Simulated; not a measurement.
# Rb2F2, a composed functional: a self-consistent calculation at fixed positions

Program: an electronic-structure code (development build), plane waves with its own PAW datasets. The cell is a slab in vacuum. It was generated, and needn't be a real material.

## Input

Lengths are in Å, energies in eV and positions fractional. Keys for the starting density, mixing and convergence are left out.

```yaml
crystal:
  lattice:
    - [4.134772, 0.0, 0.0]
    - [-0.04882, 3.906823, 0.0]
    - [0.0, 0.0, 20.52770381]
  atoms:
    - { symbol: Rb, position: [0.20681, 0.213939, 0.41407456] }
    - { symbol: Rb, position: [0.696715, 0.916852, 0.5665643] }
    - { symbol: F, position: [0.745807, 0.827039, 0.43928813] }
    - { symbol: F, position: [0.228532, 0.114916, 0.58592544] }
kpoints:
  mp_grid: { grid: [4, 5, 1], shift: [0.5, 0.0, 0.0] }
magnetization:
  spin_polarized: false
scf:
  occupations: { method: fermi_dirac, width: 0.0835 }
  lower_state_search: "off"
hamiltonian:
  pseudopotentials: { kind: paw }
  xc: { exchange: rpw86, correlation: vwn5 }
efield:
  axis: 3
  dipole_correction: true
  amplitude: -0.122
basis:
  ecutwfc: 420
```

## Result

- Free energy: -8346.1295 eV per cell, -2086.5324 eV per atom (its zero depends on the PAW datasets)
- Energy extrapolated to zero smearing: -8346.1293 eV per cell
- Valence electrons: 32
- k-points at the start of the run: 10
- Spin: not polarised

Electrons near each atom are the smooth valence density's integral over a sphere (radii in Å: Rb 1.40, F 0.96). The spheres may overlap, only waves up to 11 Å⁻¹ are summed, and the values aren't ionic charges.

| Atom | Electrons |
|---|---|
| Rb 1 | 7.46 |
| Rb 2 | 7.65 |
| F 3 | 6.69 |
| F 4 | 6.74 |

Long-wave Fourier components of the smooth valence density, as its integral over the cell times exp(-iG·r), in electrons:

| h k l | d, Å | Re | Im |
|---|---|---|---|
| 0 0 1 | 20.528 | -28.1 | 0.17 |
| 0 0 2 | 10.264 | 17.8 | -0.29 |
| 0 0 3 | 6.843 | -4.49 | 0.29 |
| 0 0 4 | 5.132 | -7.84 | 0.00 |
| 1 0 0 | 4.134 | 0.35 | -0.02 |
| 0 0 5 | 4.106 | 16.0 | -0.64 |
| 1 0 1 | 4.053 | 0.52 | -1.74 |
| 1 0 -1 | 4.053 | -0.89 | 0.26 |
| 0 1 0 | 3.907 | 13.7 | -1.13 |
| 0 1 1 | 3.838 | -11.7 | 3.01 |
| 0 1 -1 | 3.838 | -12.5 | -2.22 |
| 1 0 2 | 3.835 | -1.69 | 4.32 |
| 1 0 -2 | 3.835 | 1.22 | 0.92 |
| 0 1 2 | 3.651 | 6.86 | -2.98 |

This state isn't known to be the ground state.
